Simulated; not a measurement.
# W2F6, r2SCAN: a self-consistent calculation at fixed positions

Program: an electronic-structure code (development build), plane waves with its own PAW datasets. The cell is a slab in vacuum. It was generated, and needn't be a real material.

## Input

Lengths are in Å, energies in eV and positions fractional. Keys for the starting density, mixing and convergence are left out.

```yaml
crystal:
  lattice:
    - [5.067624, 0.0, 0.0]
    - [-2.721311, 4.29373, 0.0]
    - [0.0, 0.0, 20.45861917]
  atoms:
    - { symbol: W, position: [0.722783, 0.297768, 0.58452719] }
    - { symbol: W, position: [0.366257, 0.623498, 0.47830734] }
    - { symbol: F, position: [0.694011, 0.952966, 0.52967741] }
    - { symbol: F, position: [0.042781, 0.60479, 0.52450199] }
    - { symbol: F, position: [0.404785, 0.318411, 0.52587274] }
    - { symbol: F, position: [0.062467, 0.289822, 0.42131389] }
    - { symbol: F, position: [0.706303, 0.637772, 0.41547281] }
    - { symbol: F, position: [0.342581, 0.934756, 0.42178631] }
kpoints:
  mp_grid: { grid: [4, 4, 1], shift: [0.0, 0.0, 0.0] }
magnetization:
  spin_polarized: false
scf:
  occupations: { method: gaussian, width: 0.2673 }
  lower_state_search: "off"
hamiltonian:
  pseudopotentials: { kind: paw }
  xc: r2scan
efield:
  axis: 3
  dipole_correction: true
basis:
  ecutwfc: 500
```

## Result

- Free energy: -25644.3052 eV per cell, -3205.5382 eV per atom (its zero depends on the PAW datasets)
- Energy extrapolated to zero smearing: -25644.1359 eV per cell
- Valence electrons: 70
- k-points at the start of the run: 10
- Spin: not polarised

Electrons near each atom are the smooth valence density's integral over a sphere (radii in Å: W 1.40, F 0.96). The spheres may overlap, only waves up to 11 Å⁻¹ are summed, and the values aren't ionic charges.

| Atom | Electrons |
|---|---|
| W 1 | 12.36 |
| W 2 | 12.92 |
| F 3 | 6.82 |
| F 4 | 6.87 |
| F 5 | 6.80 |
| F 6 | 6.67 |
| F 7 | 6.62 |
| F 8 | 6.64 |

Long-wave Fourier components of the smooth valence density, as its integral over the cell times exp(-iG·r), in electrons:

| h k l | d, Å | Re | Im |
|---|---|---|---|
| 0 0 1 | 20.459 | -64.2 | -1.66 |
| 0 0 2 | 10.229 | 48.9 | 3.00 |
| 0 0 3 | 6.819 | -28.9 | -3.33 |
| 0 0 4 | 5.115 | 9.82 | 1.90 |
| 1 -1 0 | 4.447 | -8.78 | 5.88 |
| 1 -1 1 | 4.346 | 11.0 | -11.7 |
| 1 -1 -1 | 4.346 | 4.42 | -0.99 |
| 0 1 0 | 4.294 | -11.1 | -1.56 |
| 1 0 0 | 4.280 | -8.62 | 1.67 |
| 0 1 1 | 4.202 | 16.8 | -0.03 |
| 0 1 -1 | 4.202 | 4.19 | 1.12 |
| 1 0 1 | 4.190 | 1.75 | -0.95 |
| 1 0 -1 | 4.190 | 14.8 | 0.09 |
| 0 0 5 | 4.092 | 4.06 | 1.54 |

This state isn't known to be the ground state.
